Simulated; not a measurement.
# IrBaO3, PBE: a self-consistent calculation at fixed positions

Program: an electronic-structure code (development build), plane waves with its own PAW datasets. The cell is strained, with displaced atoms. It was generated, and needn't be a real material.

## Input

Lengths are in Å, energies in eV and positions fractional. Keys for the starting density, mixing and convergence are left out.

```yaml
crystal:
  lattice:
    - [4.200446, -0.002763, 0.001496]
    - [-0.002763, 4.211273, -0.006676]
    - [0.001496, -0.006676, 4.191869]
  atoms:
    - { symbol: Ir, position: [0.968394, 0.993701, 0.01026] }
    - { symbol: Ba, position: [0.517185, 0.505537, 0.476832] }
    - { symbol: O, position: [0.498876, 0.008033, 0.991325] }
    - { symbol: O, position: [0.004308, 0.512012, 0.985734] }
    - { symbol: O, position: [0.996783, 0.007483, 0.4913] }
kpoints:
  mp_grid: { grid: [4, 4, 4], shift: [0.5, 0.5, 0.5] }
magnetization:
  spin_polarized: false
scf:
  occupations: { method: fermi_dirac }
  lower_state_search: "off"
hamiltonian:
  pseudopotentials: { kind: paw }
  xc: pbe
basis:
  ecutwfc: 420
```

## Result

- Free energy: -19586.8517 eV per cell, -3917.3703 eV per atom (its zero depends on the PAW datasets)
- Energy extrapolated to zero smearing: -19586.7874 eV per cell
- Valence electrons: 45
- k-points at the start of the run: 32
- Spin: not polarised

Electrons near each atom are the smooth valence density's integral over a sphere (radii in Å: Ir 1.40, Ba 1.40, O 0.95). The spheres may overlap, only waves up to 11 Å⁻¹ are summed, and the values aren't ionic charges.

| Atom | Electrons |
|---|---|
| Ir 1 | 15.96 |
| Ba 2 | 7.36 |
| O 3 | 5.62 |
| O 4 | 5.60 |
| O 5 | 5.61 |

Long-wave Fourier components of the smooth valence density, as the integral over the cell of the density times exp(-iG·r), in electrons:

| h k l | d, Å | Re | Im |
|---|---|---|---|
| 0 1 0 | 4.211 | 12.2 | 0.57 |
| 1 0 0 | 4.200 | 12.0 | 2.98 |
| 0 0 1 | 4.192 | 12.2 | -1.13 |
| 1 -1 0 | 2.976 | 8.46 | 1.13 |
| 0 1 -1 | 2.976 | 8.52 | 1.14 |
| 1 1 0 | 2.972 | 8.27 | 2.36 |
| 1 0 1 | 2.968 | 8.48 | 1.10 |
| 0 1 1 | 2.966 | 8.52 | 0.04 |
| 1 0 -1 | 2.966 | 8.06 | 1.54 |
| 1 -1 1 | 2.430 | -5.59 | -0.83 |
| 1 1 -1 | 2.426 | -5.83 | 4.37 |
| 1 -1 -1 | 2.424 | -5.78 | 2.31 |
| 1 1 1 | 2.422 | -5.75 | 1.27 |
| 0 2 0 | 2.106 | 16.9 | -0.70 |

This state isn't known to be the ground state.
